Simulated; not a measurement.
# PbO6Li8, a composed functional: a self-consistent calculation at fixed positions

Program: an electronic-structure code (development build), plane waves with its own PAW datasets. The cell is strained, with displaced atoms. It was generated, and needn't be a real material.

## Input

Lengths are in Å, energies in eV and positions fractional. Keys for the starting density, mixing and convergence are left out.

```yaml
crystal:
  lattice:
    - [5.586085, 0.03173, -0.012169]
    - [-2.765564, 4.75659, -0.003598]
    - [-0.029757, -3.192142, 5.304981]
  atoms:
    - { symbol: Pb, position: [0.99856, 0.009198, 0.982869] }
    - { symbol: O, position: [0.401388, 0.159771, 0.244985] }
    - { symbol: O, position: [0.085185, 0.515953, 0.231702] }
    - { symbol: O, position: [0.75616, 0.886151, 0.26528] }
    - { symbol: O, position: [0.596813, 0.833065, 0.733297] }
    - { symbol: O, position: [0.904972, 0.488713, 0.745207] }
    - { symbol: O, position: [0.266001, 0.159976, 0.748479] }
    - { symbol: Li, position: [0.353996, 0.707999, 0.049142] }
    - { symbol: Li, position: [0.644398, 0.296992, 0.939041] }
    - { symbol: Li, position: [0.483909, 0.607587, 0.373856] }
    - { symbol: Li, position: [0.751949, 0.228962, 0.347889] }
    - { symbol: Li, position: [0.115431, 0.88084, 0.367462] }
    - { symbol: Li, position: [0.507639, 0.353367, 0.61891] }
    - { symbol: Li, position: [0.268322, 0.753998, 0.635275] }
    - { symbol: Li, position: [0.902681, 0.128311, 0.609963] }
kpoints:
  mp_grid: { grid: [4, 5, 4], shift: [0.0, 0.5, 0.5] }
magnetization:
  spin_polarized: false
scf:
  occupations: { method: fermi_dirac, width: 0.0868 }
  lower_state_search: "off"
hamiltonian:
  pseudopotentials: { kind: paw }
  xc:
    exchange: { pbe: { weight: 1.0, kappa: 0.78, mu: 0.2503 } }
    correlation: pbe
basis:
  ecutwfc: 420
```

## Result

- Free energy: -17026.0692 eV per cell, -1135.0713 eV per atom (its zero depends on the PAW datasets)
- Energy extrapolated to zero smearing: -17026.0692 eV per cell
- Valence electrons: 74
- k-points at the start of the run: 40
- Spin: not polarised

Electrons near each atom are the smooth valence density's integral over a sphere (radii in Å: Pb 1.40, O 0.95, Li 1.40). The spheres may overlap, only waves up to 11 Å⁻¹ are summed, and the values aren't ionic charges.

| Atom | Electrons |
|---|---|
| Pb 1 | 12.03 |
| O 2 | 5.66 |
| O 3 | 5.66 |
| O 4 | 5.69 |
| O 5 | 5.69 |
| O 6 | 5.65 |
| O 7 | 5.70 |
| Li 8 | 3.12 |
| Li 9 | 3.15 |
| Li 10 | 3.78 |
| Li 11 | 4.30 |
| Li 12 | 4.14 |
| Li 13 | 4.18 |
| Li 14 | 4.04 |
| Li 15 | 4.22 |

Long-wave Fourier components of the smooth valence density, as its integral over the cell times exp(-iG·r), in electrons:

| h k l | d, Å | Re | Im |
|---|---|---|---|
| 0 0 1 | 5.298 | 4.90 | 0.84 |
| 1 0 0 | 4.627 | 6.16 | 0.06 |
| 1 -1 0 | 4.595 | 5.49 | 1.01 |
| 0 1 -1 | 4.576 | 5.27 | -0.43 |
| 1 0 -1 | 4.148 | 9.59 | -0.82 |
| 1 -1 1 | 4.104 | 8.50 | 1.41 |
| 0 1 0 | 4.084 | 10.5 | -1.70 |
| 1 0 1 | 3.064 | 5.69 | -1.16 |
| 1 -1 -1 | 3.063 | 3.05 | -1.86 |
| 0 1 -2 | 3.060 | 4.15 | -2.36 |
| 2 -1 0 | 2.793 | -9.40 | 0.59 |
| 1 1 -1 | 2.778 | -9.11 | 0.68 |
| 1 -2 1 | 2.751 | -4.06 | 1.85 |
| 1 0 -2 | 2.665 | 8.58 | -1.59 |

This state isn't known to be the ground state.
